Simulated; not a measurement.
# Nb, r2SCAN: a self-consistent calculation at fixed positions

Program: an electronic-structure code (development build), plane waves with its own PAW datasets. The system is an isolated atom, molecule or cluster in a periodic box.

## Input

Lengths are in Å, energies in eV and positions fractional. Keys for the starting density, mixing and convergence are left out.

```yaml
crystal:
  lattice:
    - [8.73661, 0.0, 0.0]
    - [0.0, 8.73661, 0.0]
    - [0.0, 0.0, 8.73661]
  atoms:
    - { symbol: Nb, position: [0.5, 0.5, 0.5], spin: 5.0 }
kpoints:
  mp_grid: { grid: [1, 1, 1], shift: [0.0, 0.0, 0.0] }
magnetization:
  spin_polarized: true
scf:
  occupations: { method: fermi_dirac }
hamiltonian:
  pseudopotentials: { kind: paw }
  xc: r2scan
basis:
  ecutwfc: 500
```

## Result

- Free energy: -4557.2450 eV per cell, -4557.2450 eV per atom (its zero depends on the PAW datasets)
- Energy extrapolated to zero smearing: -4557.2170 eV per cell
- Valence electrons: 13
- k-points at the start of the run: 1 (the crystal's symmetry wasn't imposed)
- Spin: collinear
- Total spin moment of the cell: about 5.0 μB

Electrons near each atom are the smooth valence density's integral over a sphere (radii in Å: Nb 1.40). The spheres may overlap, only waves up to 11 Å⁻¹ are summed, and the values aren't ionic charges. The spin moments are the program's own, from other spheres that don't overlap.

| Atom | Electrons | Spin moment, μB |
|---|---|---|
| Nb 1 | 11.10 | 4.98 |

Long-wave Fourier components of the smooth valence density, as its integral over the cell times exp(-iG·r), in electrons:

| h k l | d, Å | Re | Im |
|---|---|---|---|
| 0 0 1 | 8.737 | -11.8 | 0.00 |
| 0 1 0 | 8.737 | -11.8 | 0.00 |
| 1 0 0 | 8.737 | -11.8 | 0.00 |
| 0 1 1 | 6.178 | 10.9 | 0.00 |
| 0 1 -1 | 6.178 | 10.8 | 0.00 |
| 1 0 1 | 6.178 | 10.9 | 0.00 |
| 1 0 -1 | 6.178 | 10.8 | 0.00 |
| 1 1 0 | 6.178 | 10.9 | 0.00 |
| 1 -1 0 | 6.178 | 10.8 | 0.00 |
| 1 1 1 | 5.044 | -10.1 | 0.00 |
| 1 1 -1 | 5.044 | -9.97 | 0.00 |
| 1 -1 1 | 5.044 | -9.97 | 0.00 |
| 1 -1 -1 | 5.044 | -9.97 | 0.00 |
| 0 0 2 | 4.368 | 9.33 | 0.00 |

This state isn't known to be the ground state.
